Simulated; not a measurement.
# Fe2O2Cl2, r2SCAN0: a self-consistent calculation at fixed positions

Program: an electronic-structure code (development build), plane waves with its own PAW datasets. The cell is a known structure type with other elements put in, at an estimated volume. It was generated, and needn't be a real material.

## Input

Lengths are in Å, energies in eV and positions fractional. Keys for the starting density, mixing and convergence are left out.

```yaml
crystal:
  lattice:
    - [3.580142, 0.0, 0.0]
    - [0.0, 3.570252, 0.0]
    - [0.0, 0.0, 7.585549]
  atoms:
    - { symbol: Fe, position: [0.0, 0.5, 0.07], spin: 4.0 }
    - { symbol: Fe, position: [0.5, 0.0, 0.93], spin: 4.0 }
    - { symbol: O, position: [0.0, 0.0, 0.94] }
    - { symbol: O, position: [0.5, 0.5, 0.06] }
    - { symbol: Cl, position: [0.0, 0.0, 0.3] }
    - { symbol: Cl, position: [0.5, 0.5, 0.7] }
kpoints:
  mp_grid: { grid: [5, 5, 3], shift: [0, 0, 0] }
magnetization:
  spin_polarized: true
scf:
  occupations: { method: fermi_dirac }
hamiltonian:
  pseudopotentials: { kind: paw }
  xc: r2scan0
basis:
  ecutwfc: 500
```

## Result

- Free energy: -12273.1719 eV per cell, -2045.5287 eV per atom (its zero depends on the PAW datasets)
- Energy extrapolated to zero smearing: -12273.1719 eV per cell
- Valence electrons: 58
- k-points at the start of the run: 18
- Spin: collinear
- Total spin moment of the cell: about 10.0 μB

Electrons near each atom are the smooth valence density's integral over a sphere (radii in Å: Fe 1.40, O 0.95, Cl 1.28). The spheres may overlap, only waves up to 11 Å⁻¹ are summed, and the values aren't ionic charges. The spin moments are the program's own, from other spheres that don't overlap.

| Atom | Electrons | Spin moment, μB |
|---|---|---|
| Fe 1 | 16.30 | 3.84 |
| Fe 2 | 16.30 | 3.84 |
| O 3 | 5.97 | 0.41 |
| O 4 | 5.97 | 0.41 |
| Cl 5 | 6.23 | 0.24 |
| Cl 6 | 6.23 | 0.24 |

Long-wave Fourier components of the smooth valence density, as its integral over the cell times exp(-iG·r), in electrons:

| h k l | d, Å | Re | Im |
|---|---|---|---|
| 0 0 1 | 7.585 | 33.5 | 0.00 |
| 0 0 2 | 3.793 | 15.7 | 0.00 |
| 1 0 1 | 3.238 | 0.00 | -13.7 |
| 1 0 -1 | 3.238 | 0.00 | 13.7 |
| 0 1 1 | 3.230 | 0.00 | 5.88 |
| 0 1 -1 | 3.230 | 0.00 | -5.88 |
| 1 0 2 | 2.603 | 0.00 | -7.13 |
| 1 0 -2 | 2.603 | 0.00 | 7.13 |
| 0 1 2 | 2.600 | 0.00 | 24.6 |
| 0 1 -2 | 2.600 | 0.00 | -24.6 |
| 0 0 3 | 2.529 | 12.6 | 0.00 |
| 1 1 0 | 2.528 | -6.76 | 0.00 |
| 1 -1 0 | 2.528 | -6.76 | 0.00 |
| 1 1 1 | 2.398 | -11.7 | 0.00 |

This state isn't known to be the ground state. A hybrid can settle in a wrong state on a partly filled d or f shell, so these values are doubtful.
